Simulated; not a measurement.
# O4Na2Mn2, r2SCAN +U: a self-consistent calculation at fixed positions

Program: an electronic-structure code (development build), plane waves with its own PAW datasets. The cell matches entry 1527918 of the Crystallography Open Database, at 1.004 times its volume per atom.

## Input

Lengths are in Å, energies in eV and positions fractional. Keys for the starting density, mixing and convergence are left out.

```yaml
crystal:
  lattice:
    - [2.81881716, 1.43193909, 0.0]
    - [5.63763432, -2.86387818, 0.0]
    - [2.24829457, 0.0, -5.3224475]
  atoms:
    - { symbol: O, position: [0.278, 0.139, 0.205] }
    - { symbol: O, position: [0.278, 0.639, 0.205] }
    - { symbol: O, position: [0.722, 0.361, 0.795] }
    - { symbol: O, position: [0.722, 0.861, 0.795] }
    - { symbol: Na, position: [0.5, 0.25, 0.5] }
    - { symbol: Na, position: [0.5, 0.75, 0.5] }
    - { symbol: Mn, position: [0.0, 0.0, 0.0] }
    - { symbol: Mn, position: [0.0, 0.5, 0.0] }
kpoints:
  mp_grid: { grid: [7, 4, 4], shift: [0.5, 0.5, 0.0] }
magnetization:
  spin_polarized: true
scf:
  occupations: { method: fermi_dirac }
hamiltonian:
  pseudopotentials: { kind: paw }
  xc: r2scan
  hubbard:
    projectors: all-electron-ortho-atomic
    sites: [{ species: Mn, l: d, u_eff: 6.63 }]
basis:
  ecutwfc: 500
```

## Result

- Free energy: -13060.6421 eV per cell, -1632.5803 eV per atom (its zero depends on the PAW datasets)
- Energy extrapolated to zero smearing: -13060.6420 eV per cell
- Valence electrons: 72
- k-points at the start of the run: 56 (the crystal's symmetry wasn't imposed)
- Spin: collinear
- Total spin moment of the cell: about 0.0 μB

Electrons near each atom are the smooth valence density's integral over a sphere (radii in Å: O 0.95, Na 1.40, Mn 1.40). The spheres may overlap, only waves up to 11 Å⁻¹ are summed, and the values aren't ionic charges. The spin moments are the program's own, from other spheres that don't overlap.

| Atom | Electrons | Spin moment, μB |
|---|---|---|
| O 1 | 5.76 | -0.04 |
| O 2 | 5.76 | 0.04 |
| O 3 | 5.76 | 0.04 |
| O 4 | 5.76 | -0.04 |
| Na 5 | 8.55 | 0.00 |
| Na 6 | 8.55 | 0.00 |
| Mn 7 | 14.78 | -3.61 |
| Mn 8 | 14.78 | 3.61 |

Long-wave Fourier components of the smooth valence density, as its integral over the cell times exp(-iG·r), in electrons:

| h k l | d, Å | Re | Im |
|---|---|---|---|
| 0 0 1 | 5.322 | 16.1 | 0.00 |
| 1 2 1 | 2.803 | 7.79 | 0.00 |
| 0 0 2 | 2.661 | 17.5 | 0.00 |
| 1 2 0 | 2.597 | 15.8 | 0.00 |
| 0 2 0 | 2.508 | 3.08 | 0.00 |
| 1 0 0 | 2.508 | 3.07 | 0.00 |
| 0 2 1 | 2.453 | 14.6 | 0.00 |
| 1 0 1 | 2.453 | 14.6 | 0.00 |
| 1 2 2 | 2.378 | 44.0 | 0.00 |
| 0 2 -1 | 2.120 | 38.9 | 0.00 |
| 1 0 -1 | 2.120 | 38.9 | 0.00 |
| 1 2 -1 | 2.042 | -2.89 | 0.00 |
| 1 0 2 | 2.025 | -0.25 | 0.00 |
| 0 2 2 | 2.025 | -0.25 | 0.00 |

This state isn't known to be the ground state.
